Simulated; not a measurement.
# Pb2Ge2Ca4S8, a composed functional: a self-consistent calculation at fixed positions

Program: an electronic-structure code (development build), plane waves with its own PAW datasets. The cell is a known structure type with other elements put in, then strained and with its atoms displaced. It was generated, and needn't be a real material.

## Input

Lengths are in Å, energies in eV and positions fractional. Keys for the starting density, mixing and convergence are left out.

```yaml
crystal:
  lattice:
    - [8.242725, -0.0557, -0.028178]
    - [-0.04931, 7.213195, 0.084966]
    - [-0.023194, 0.079, 6.64124]
  atoms:
    - { symbol: Pb, position: [0.999531, 0.853155, 0.335404] }
    - { symbol: Pb, position: [0.500978, 0.148982, 0.877996] }
    - { symbol: Ge, position: [0.514761, 0.849084, 0.376515] }
    - { symbol: Ge, position: [0.00834, 0.195948, 0.833855] }
    - { symbol: Ca, position: [0.760286, 0.650892, 0.860408] }
    - { symbol: Ca, position: [0.752059, 0.343063, 0.390523] }
    - { symbol: Ca, position: [0.240613, 0.696133, 0.881835] }
    - { symbol: Ca, position: [0.227093, 0.332608, 0.403882] }
    - { symbol: S, position: [0.960241, 0.875041, 0.820586] }
    - { symbol: S, position: [0.496911, 0.132608, 0.251183] }
    - { symbol: S, position: [0.695871, 0.66498, 0.280589] }
    - { symbol: S, position: [0.770336, 0.371883, 0.75361] }
    - { symbol: S, position: [0.269841, 0.673818, 0.243484] }
    - { symbol: S, position: [0.25982, 0.29721, 0.71911] }
    - { symbol: S, position: [0.511349, 0.822934, 0.706658] }
    - { symbol: S, position: [0.023153, 0.133488, 0.215576] }
kpoints:
  mp_grid: { grid: [3, 3, 3], shift: [0.5, 0.0, 0.0] }
magnetization:
  spin_polarized: false
scf:
  occupations: { method: cold, width: 0.0155 }
  lower_state_search: "off"
hamiltonian:
  pseudopotentials: { kind: paw }
  xc: { exchange: { rpw86: 0.18, slater: 0.82 }, correlation: lda }
total_charge: -1
basis:
  ecutwfc: 420
```

## Result

- Free energy: -46062.5362 eV per cell, -2878.9085 eV per atom (its zero depends on the PAW datasets)
- Energy extrapolated to zero smearing: -46062.5362 eV per cell
- Valence electrons: 145
- k-points at the start of the run: 14
- Spin: not polarised

Electrons near each atom are the smooth valence density's integral over a sphere (radii in Å: Pb 1.40, Ge 1.40, Ca 1.40, S 1.32). The spheres may overlap, only waves up to 11 Å⁻¹ are summed, and the values aren't ionic charges.

| Atom | Electrons |
|---|---|
| Pb 1 | 12.31 |
| Pb 2 | 12.18 |
| Ge 3 | 13.47 |
| Ge 4 | 13.04 |
| Ca 5 | 9.11 |
| Ca 6 | 8.71 |
| Ca 7 | 8.63 |
| Ca 8 | 9.02 |
| S 9 | 5.49 |
| S 10 | 5.53 |
| S 11 | 5.57 |
| S 12 | 5.67 |
| S 13 | 5.45 |
| S 14 | 5.70 |
| S 15 | 5.54 |
| S 16 | 5.68 |

Long-wave Fourier components of the smooth valence density, as its integral over the cell times exp(-iG·r), in electrons:

| h k l | d, Å | Re | Im |
|---|---|---|---|
| 1 0 0 | 8.242 | 0.29 | 1.32 |
| 0 1 0 | 7.211 | 12.1 | -0.23 |
| 0 0 1 | 6.640 | -1.81 | 1.66 |
| 1 -1 0 | 5.464 | 1.31 | 2.99 |
| 1 1 0 | 5.391 | -5.24 | -10.1 |
| 1 0 -1 | 5.188 | 6.82 | -5.07 |
| 1 0 1 | 5.154 | 3.71 | 2.71 |
| 0 1 1 | 4.943 | 16.1 | -7.57 |
| 0 1 -1 | 4.828 | -12.1 | 0.63 |
| 1 -1 -1 | 4.266 | -1.39 | -6.82 |
| 1 1 1 | 4.213 | 9.55 | 1.60 |
| 1 -1 1 | 4.173 | -2.22 | -6.52 |
| 1 1 -1 | 4.158 | 0.24 | 8.15 |
| 2 0 0 | 4.121 | 14.3 | -4.65 |

This state isn't known to be the ground state.
